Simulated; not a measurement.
# Li4O6Y2, a composed functional: a self-consistent calculation at fixed positions

Program: an electronic-structure code (development build), plane waves with its own PAW datasets. The cell is a known structure type with other elements put in, then strained and with its atoms displaced. It was generated, and needn't be a real material.

## Input

Lengths are in Å, energies in eV and positions fractional. Keys for the starting density, mixing and convergence are left out.

```yaml
crystal:
  lattice:
    - [2.92093, 4.837035, -0.055284]
    - [2.874536, -4.809249, 0.043924]
    - [2.230406, 0.065596, -5.428806]
  atoms:
    - { symbol: Li, position: [0.736109, 0.272978, 0.768147] }
    - { symbol: Li, position: [0.265996, 0.720271, 0.244611] }
    - { symbol: O, position: [0.514637, 0.005992, 0.467491] }
    - { symbol: O, position: [0.021955, 0.511645, 0.98657] }
    - { symbol: "Y", position: [0.089498, 0.910546, 0.747158] }
    - { symbol: "Y", position: [0.899288, 0.078175, 0.24554] }
    - { symbol: O, position: [0.838963, 0.664537, 0.518607] }
    - { symbol: O, position: [0.310112, 0.17019, 0.989363] }
    - { symbol: O, position: [0.167225, 0.330275, 0.470183] }
    - { symbol: O, position: [0.664298, 0.858244, 0.033106] }
    - { symbol: Li, position: [0.416604, 0.581365, 0.742809] }
    - { symbol: Li, position: [0.575364, 0.419151, 0.247793] }
kpoints:
  mp_grid: { grid: [4, 4, 4], shift: [0.5, 0.0, 0.0] }
magnetization:
  spin_polarized: false
scf:
  occupations: { method: fermi_dirac }
  lower_state_search: "off"
hamiltonian:
  pseudopotentials: { kind: paw }
  xc: { exchange: r2scan, correlation: pbe }
basis:
  ecutwfc: 500
```

## Result

- Free energy: -11962.7017 eV per cell, -996.8918 eV per atom (its zero depends on the PAW datasets)
- Energy extrapolated to zero smearing: -11962.4969 eV per cell
- Valence electrons: 70
- k-points at the start of the run: 32
- Spin: not polarised

Electrons near each atom are the smooth valence density's integral over a sphere (radii in Å: Li 1.40, O 0.95, Y 1.40). The spheres may overlap, only waves up to 11 Å⁻¹ are summed, and the values aren't ionic charges.

| Atom | Electrons |
|---|---|
| Li 1 | 2.71 |
| Li 2 | 2.92 |
| O 3 | 5.65 |
| O 4 | 5.64 |
| Y 5 | 8.90 |
| Y 6 | 9.17 |
| O 7 | 5.59 |
| O 8 | 5.61 |
| O 9 | 5.58 |
| O 10 | 5.64 |
| Li 11 | 2.72 |
| Li 12 | 2.68 |

Long-wave Fourier components of the smooth valence density, as its integral over the cell times exp(-iG·r), in electrons:

| h k l | d, Å | Re | Im |
|---|---|---|---|
| 0 0 1 | 5.424 | 0.48 | -1.94 |
| 1 -1 0 | 4.822 | 4.47 | 1.65 |
| 1 0 0 | 4.685 | 8.97 | -0.41 |
| 0 1 0 | 4.680 | 9.09 | 0.00 |
| 1 0 1 | 4.364 | 6.48 | 0.95 |
| 0 1 1 | 4.298 | -4.73 | -2.52 |
| 1 -1 1 | 3.641 | 11.4 | 1.31 |
| 1 -1 -1 | 3.568 | -11.9 | 1.07 |
| 0 1 -1 | 3.084 | 4.41 | 1.50 |
| 1 0 -1 | 3.062 | -3.73 | -2.95 |
| 1 1 1 | 2.877 | 1.51 | 1.89 |
| 1 0 2 | 2.801 | 0.06 | -1.15 |
| 0 1 2 | 2.767 | 0.27 | -1.05 |
| 2 -1 0 | 2.758 | -0.10 | -2.47 |

This state isn't known to be the ground state.
